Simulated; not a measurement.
# Mn3Ga4Ni4, r2SCAN: a self-consistent calculation at fixed positions

Program: an electronic-structure code (development build), plane waves with its own PAW datasets. The cell is a known structure type with other elements put in, at an estimated volume. It was generated, and needn't be a real material.

## Input

Lengths are in Å, energies in eV and positions fractional. Keys for the starting density, mixing and convergence are left out.

```yaml
crystal:
  lattice:
    - [-3.404786, 3.404786, 3.404786]
    - [3.404786, -3.404786, 3.404786]
    - [3.404786, 3.404786, -3.404786]
  atoms:
    - { symbol: Mn, position: [0.0, 0.5, 0.5] }
    - { symbol: Mn, position: [0.5, 0.0, 0.5] }
    - { symbol: Mn, position: [0.5, 0.5, 0.0] }
    - { symbol: Ga, position: [0.58, 0.58, 0.58] }
    - { symbol: Ga, position: [0.42, 0.0, 0.0] }
    - { symbol: Ga, position: [0.0, 0.0, 0.42] }
    - { symbol: Ga, position: [0.0, 0.42, 0.0] }
    - { symbol: Ni, position: [0.24, 0.24, 0.24] }
    - { symbol: Ni, position: [0.76, 0.0, 0.0] }
    - { symbol: Ni, position: [0.0, 0.0, 0.76] }
    - { symbol: Ni, position: [0.0, 0.76, 0.0] }
kpoints:
  mp_grid: { grid: [4, 4, 4], shift: [0.5, 0.5, 0.5] }
magnetization:
  spin_polarized: false
scf:
  occupations: { method: fermi_dirac, width: 0.0611 }
  lower_state_search: "off"
hamiltonian:
  pseudopotentials: { kind: paw }
  xc: r2scan
basis:
  ecutwfc: 500
```

## Result

- Free energy: -50244.2016 eV per cell, -4567.6547 eV per atom (its zero depends on the PAW datasets)
- Energy extrapolated to zero smearing: -50244.0104 eV per cell
- Valence electrons: 169
- k-points at the start of the run: 6
- Spin: not polarised

Electrons near each atom are the smooth valence density's integral over a sphere (radii in Å: Mn 1.40, Ga 1.40, Ni 1.38). The spheres may overlap, only waves up to 11 Å⁻¹ are summed, and the values aren't ionic charges.

| Atom | Electrons |
|---|---|
| Mn 1 | 14.03 |
| Mn 2 | 14.03 |
| Mn 3 | 14.03 |
| Ga 4 | 12.56 |
| Ga 5 | 12.56 |
| Ga 6 | 12.56 |
| Ga 7 | 12.56 |
| Ni 8 | 18.41 |
| Ni 9 | 18.41 |
| Ni 10 | 18.41 |
| Ni 11 | 18.41 |

Long-wave Fourier components of the smooth valence density, as its integral over the cell times exp(-iG·r), in electrons:

| h k l | d, Å | Re | Im |
|---|---|---|---|
| 0 0 1 | 4.815 | 24.0 | 0.00 |
| 0 1 0 | 4.815 | 24.0 | 0.00 |
| 0 1 -1 | 4.815 | 24.0 | 0.00 |
| 1 0 0 | 4.815 | 24.0 | 0.00 |
| 1 0 -1 | 4.815 | 24.0 | 0.00 |
| 1 -1 0 | 4.815 | 24.0 | 0.00 |
| 1 1 -1 | 3.405 | 2.96 | 0.00 |
| 1 -1 1 | 3.405 | 2.96 | 0.00 |
| 1 -1 -1 | 3.405 | 2.96 | 0.00 |
| 0 2 -1 | 2.780 | -10.1 | -8.92 |
| 1 1 0 | 2.780 | -10.1 | 8.92 |
| 1 1 -2 | 2.780 | -10.1 | 8.92 |
| 0 1 1 | 2.780 | -10.1 | 8.92 |
| 0 1 -2 | 2.780 | -10.1 | 8.92 |

This state isn't known to be the ground state.
